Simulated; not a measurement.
# GeCl2, a composed functional: a self-consistent calculation at fixed positions

Program: an electronic-structure code (development build), plane waves with its own PAW datasets. The cell is a known structure type with other elements put in, at an estimated volume. It was generated, and needn't be a real material.

## Input

Lengths are in Å, energies in eV and positions fractional. Keys for the starting density, mixing and convergence are left out.

```yaml
crystal:
  lattice:
    - [1.829294, 3.168426, 0.0]
    - [-1.829294, 3.168426, 0.0]
    - [0.0, 0.0, 5.926381]
  atoms:
    - { symbol: Ge, position: [0.0, 0.0, 0.0] }
    - { symbol: Cl, position: [0.3333, 0.3334, 0.25] }
    - { symbol: Cl, position: [0.3334, 0.3333, 0.75] }
kpoints:
  mp_grid: { grid: [4, 4, 2], shift: [0, 0, 0] }
magnetization:
  spin_polarized: false
scf:
  occupations: { method: fermi_dirac, width: 0.031 }
hamiltonian:
  pseudopotentials: { kind: paw }
  xc:
    exchange: pbe
    correlation: pbe
    exx: { coeff: 0.235, omega: 0.148 }
basis:
  ecutwfc: 420
```

## Result

The hybrid ran on the mesh above. Its free energy and density were then corrected to a 6×6×3 mesh, by adding the change that a PBE run showed between the two meshes.

- Free energy: -6457.1982 eV per cell, -2152.3994 eV per atom (its zero depends on the PAW datasets)
- Valence electrons: 28
- k-points at the start of the run: 14
- Spin: not polarised

Electrons near each atom are the smooth valence density's integral over a sphere (radii in Å: Ge 1.40, Cl 1.28). The spheres may overlap, only waves up to 11 Å⁻¹ are summed, and the values aren't ionic charges.

| Atom | Electrons |
|---|---|
| Ge 1 | 12.55 |
| Cl 2 | 6.27 |
| Cl 3 | 6.27 |

Long-wave Fourier components of the smooth valence density, as its integral over the cell times exp(-iG·r), in electrons:

| h k l | d, Å | Re | Im |
|---|---|---|---|
| 0 0 1 | 5.926 | 12.2 | 0.00 |
| 0 1 0 | 3.168 | 6.05 | -6.60 |
| 1 0 0 | 3.168 | 6.05 | -6.60 |
| 1 1 0 | 3.168 | 6.05 | 6.61 |
| 0 0 2 | 2.963 | 2.60 | 0.00 |
| 0 1 1 | 2.794 | 9.19 | -0.10 |
| 0 1 -1 | 2.794 | 9.19 | -0.11 |
| 1 0 1 | 2.794 | 9.19 | -0.11 |
| 1 0 -1 | 2.794 | 9.19 | -0.10 |
| 1 1 1 | 2.794 | 9.19 | 0.10 |
| 1 1 -1 | 2.794 | 9.19 | 0.10 |
| 0 1 2 | 2.164 | 9.62 | 3.06 |
| 0 1 -2 | 2.164 | 9.62 | 3.06 |
| 1 0 2 | 2.164 | 9.62 | 3.06 |

This state isn't known to be the ground state.
